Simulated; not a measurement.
# LaO6N3, r2SCAN0: a self-consistent calculation at fixed positions

Program: an electronic-structure code (development build), plane waves with its own PAW datasets. The cell is strained, with displaced atoms. It was generated, and needn't be a real material.

## Input

Lengths are in Å, energies in eV and positions fractional. Keys for the starting density, mixing and convergence are left out.

```yaml
crystal:
  lattice:
    - [5.087263, 3.184489, 1.556385]
    - [-5.068573, 3.249426, 1.337802]
    - [0.065582, -6.319125, 1.189242]
  atoms:
    - { symbol: La, position: [0.266323, 0.276964, 0.268279] }
    - { symbol: O, position: [0.54747, 0.136635, 0.150633] }
    - { symbol: O, position: [0.152348, 0.549862, 0.140338] }
    - { symbol: O, position: [0.165824, 0.172975, 0.567487] }
    - { symbol: O, position: [0.60441, 0.855539, 0.847275] }
    - { symbol: O, position: [0.86411, 0.612177, 0.868486] }
    - { symbol: O, position: [0.852085, 0.860825, 0.601299] }
    - { symbol: "N", position: [0.411816, 0.872196, 0.885405] }
    - { symbol: "N", position: [0.896921, 0.439571, 0.911664] }
    - { symbol: "N", position: [0.889132, 0.887538, 0.430975] }
kpoints:
  mp_grid: { grid: [3, 3, 3], shift: [0, 0, 0] }
magnetization:
  spin_polarized: false
scf:
  occupations: { method: fermi_dirac, width: 0.119 }
hamiltonian:
  pseudopotentials: { kind: paw }
  xc: r2scan0
basis:
  ecutwfc: 500
```

## Result

The hybrid ran on the mesh above. Its free energy and density were then corrected to a 5×5×5 mesh, by adding the change that an r2SCAN run showed between the two meshes.

- Free energy: -10819.1844 eV per cell, -1081.9184 eV per atom (its zero depends on the PAW datasets)
- Valence electrons: 62
- k-points at the start of the run: 14
- Spin: not polarised

Electrons near each atom are the smooth valence density's integral over a sphere (radii in Å: La 1.40, O 0.95, N 1.02). The spheres may overlap, only waves up to 11 Å⁻¹ are summed, and the values aren't ionic charges.

| Atom | Electrons |
|---|---|
| La 1 | 8.09 |
| O 2 | 6.22 |
| O 3 | 6.26 |
| O 4 | 5.77 |
| O 5 | 5.91 |
| O 6 | 6.00 |
| O 7 | 5.95 |
| N 8 | 6.09 |
| N 9 | 6.33 |
| N 10 | 5.50 |

Long-wave Fourier components of the smooth valence density, as its integral over the cell times exp(-iG·r), in electrons:

| h k l | d, Å | Re | Im |
|---|---|---|---|
| 0 1 -1 | 5.417 | 4.85 | 0.24 |
| 1 0 -1 | 5.349 | 5.77 | -0.18 |
| 1 -1 0 | 5.074 | 5.16 | 1.29 |
| 1 0 0 | 3.798 | 4.81 | 1.17 |
| 0 1 0 | 3.697 | 4.05 | 2.67 |
| 0 0 1 | 3.674 | 5.50 | 2.45 |
| 1 1 -1 | 3.185 | -19.0 | -0.55 |
| 1 1 -2 | 3.175 | -9.80 | 1.48 |
| 1 -1 1 | 3.040 | -20.0 | 0.20 |
| 1 -2 1 | 3.003 | -10.1 | 3.48 |
| 2 -1 -1 | 2.968 | -8.76 | -1.79 |
| 1 -1 -1 | 2.916 | -18.8 | -1.64 |
| 2 0 -1 | 2.727 | 12.0 | -3.03 |
| 0 2 -2 | 2.709 | 14.0 | 0.89 |

This state isn't known to be the ground state.
